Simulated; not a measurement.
# Sm2Ga2Sb4Br, PBE: a self-consistent calculation at fixed positions

Program: an electronic-structure code (development build), plane waves with its own PAW datasets. The cell is a crystal's, with a point defect. It was generated, and needn't be a real material.

## Input

Lengths are in Å, energies in eV and positions fractional. Keys for the starting density, mixing and convergence are left out.

```yaml
crystal:
  lattice:
    - [4.575065, 0.021116, -0.023626]
    - [2.233397, -11.507455, -0.042515]
    - [0.023753, -0.01204, -4.517443]
  atoms:
    - { symbol: Sm, position: [0.081118, 0.722783, 0.780046] }
    - { symbol: Sm, position: [0.888678, 0.277904, 0.262878] }
    - { symbol: Ga, position: [0.076447, 0.016057, 0.946977] }
    - { symbol: Ga, position: [0.818951, 0.996485, 0.511696] }
    - { symbol: Sb, position: [0.359309, 0.175455, 0.734517] }
    - { symbol: Sb, position: [0.526947, 0.821313, 0.3243] }
    - { symbol: Sb, position: [0.768067, 0.497593, 0.701179] }
    - { symbol: Sb, position: [0.268821, 0.494896, 0.273389] }
    - { symbol: Br, position: [0.315176, 0.988301, 0.413351] }
kpoints:
  mp_grid: { grid: [4, 2, 4], shift: [0.5, 0.0, 0.5] }
magnetization:
  spin_polarized: false
scf:
  occupations: { method: fermi_dirac }
  lower_state_search: "off"
hamiltonian:
  pseudopotentials: { kind: paw }
  xc: pbe
basis:
  ecutwfc: 420
```

## Result

- Free energy: -52762.9490 eV per cell, -5862.5499 eV per atom (its zero depends on the PAW datasets)
- Energy extrapolated to zero smearing: -52762.0936 eV per cell
- Valence electrons: 125
- k-points at the start of the run: 16
- Spin: not polarised

Electrons near each atom are the smooth valence density's integral over a sphere (radii in Å: Sm 1.40, Ga 1.40, Sb 1.40, Br 1.40). The spheres may overlap, only waves up to 11 Å⁻¹ are summed, and the values aren't ionic charges.

| Atom | Electrons |
|---|---|
| Sm 1 | 13.63 |
| Sm 2 | 13.66 |
| Ga 3 | 12.27 |
| Ga 4 | 12.46 |
| Sb 5 | 13.24 |
| Sb 6 | 13.64 |
| Sb 7 | 13.06 |
| Sb 8 | 13.05 |
| Br 9 | 7.09 |

Long-wave Fourier components of the smooth valence density, as its integral over the cell times exp(-iG·r), in electrons:

| h k l | d, Å | Re | Im |
|---|---|---|---|
| 0 1 0 | 11.518 | 10.4 | -1.07 |
| 0 2 0 | 5.759 | 13.4 | -0.02 |
| 0 0 1 | 4.517 | -14.7 | 2.60 |
| 1 0 0 | 4.495 | 12.7 | -4.54 |
| 1 1 0 | 4.479 | 3.41 | -6.26 |
| 0 1 1 | 4.213 | -4.83 | 1.13 |
| 0 1 -1 | 4.198 | 0.58 | -5.18 |
| 1 -1 0 | 3.946 | -1.14 | 0.95 |
| 1 2 0 | 3.914 | -6.90 | -1.55 |
| 0 3 0 | 3.839 | -7.59 | -3.71 |
| 0 2 1 | 3.564 | 17.3 | -5.16 |
| 0 2 -1 | 3.545 | -28.7 | -8.05 |
| 1 -2 0 | 3.261 | 17.3 | 8.04 |
| 1 3 0 | 3.231 | 24.1 | 5.82 |

This state isn't known to be the ground state.
